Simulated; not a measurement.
# Ca2Pt2O6F, r2SCAN: a self-consistent calculation at fixed positions

Program: an electronic-structure code (development build), plane waves with its own PAW datasets. The cell is a crystal's, with a point defect. It was generated, and needn't be a real material.

## Input

Lengths are in Å, energies in eV and positions fractional. Keys for the starting density, mixing and convergence are left out.

```yaml
crystal:
  lattice:
    - [3.110602, -0.0009, 0.014578]
    - [1.556728, -4.94597, 0.007717]
    - [-0.034278, 0.000634, -7.414468]
  atoms:
    - { symbol: Ca, position: [0.21947, 0.52132, 0.765531] }
    - { symbol: Ca, position: [0.727319, 0.509319, 0.252027] }
    - { symbol: Pt, position: [0.986412, 0.015861, 0.999927] }
    - { symbol: Pt, position: [0.990365, 0.992832, 0.495925] }
    - { symbol: O, position: [0.950926, 0.130257, 0.756842] }
    - { symbol: O, position: [0.052529, 0.860622, 0.239166] }
    - { symbol: O, position: [0.641912, 0.740231, 0.959953] }
    - { symbol: O, position: [0.341104, 0.27067, 0.465856] }
    - { symbol: O, position: [0.361326, 0.220205, 0.061017] }
    - { symbol: O, position: [0.592879, 0.735872, 0.542441] }
    - { symbol: F, position: [0.263323, 0.083928, 0.242625] }
kpoints:
  mp_grid: { grid: [6, 4, 3], shift: [0.5, 0.0, 0.5] }
magnetization:
  spin_polarized: false
scf:
  occupations: { method: fermi_dirac }
  lower_state_search: "off"
hamiltonian:
  pseudopotentials: { kind: paw }
  xc: r2scan
basis:
  ecutwfc: 500
```

## Result

- Free energy: -32926.8980 eV per cell, -2993.3544 eV per atom (its zero depends on the PAW datasets)
- Energy extrapolated to zero smearing: -32926.8354 eV per cell
- Valence electrons: 99
- k-points at the start of the run: 36
- Spin: not polarised

Electrons near each atom are the smooth valence density's integral over a sphere (radii in Å: Ca 1.40, Pt 1.40, O 0.95, F 0.96). The spheres may overlap, only waves up to 11 Å⁻¹ are summed, and the values aren't ionic charges.

| Atom | Electrons |
|---|---|
| Ca 1 | 8.56 |
| Ca 2 | 8.65 |
| Pt 3 | 18.12 |
| Pt 4 | 17.44 |
| O 5 | 5.79 |
| O 6 | 5.94 |
| O 7 | 5.73 |
| O 8 | 5.70 |
| O 9 | 5.92 |
| O 10 | 5.72 |
| F 11 | 7.06 |

Long-wave Fourier components of the smooth valence density, as its integral over the cell times exp(-iG·r), in electrons:

| h k l | d, Å | Re | Im |
|---|---|---|---|
| 0 0 1 | 7.414 | 1.34 | -7.41 |
| 0 1 0 | 4.946 | 25.8 | -2.19 |
| 0 1 -1 | 4.114 | 3.03 | 4.09 |
| 0 1 1 | 4.114 | 0.27 | -7.00 |
| 0 0 2 | 3.707 | 13.1 | -0.14 |
| 1 1 0 | 2.968 | 13.2 | -5.10 |
| 1 0 0 | 2.967 | 17.5 | -4.91 |
| 0 1 -2 | 2.966 | 21.8 | 3.43 |
| 0 1 2 | 2.966 | 20.3 | -0.43 |
| 1 1 -1 | 2.764 | 6.24 | -3.51 |
| 1 0 -1 | 2.763 | 1.87 | -1.01 |
| 1 1 1 | 2.747 | -8.23 | 2.10 |
| 1 0 1 | 2.746 | 0.33 | 2.72 |
| 0 2 0 | 2.473 | 12.7 | -8.51 |

This state isn't known to be the ground state.
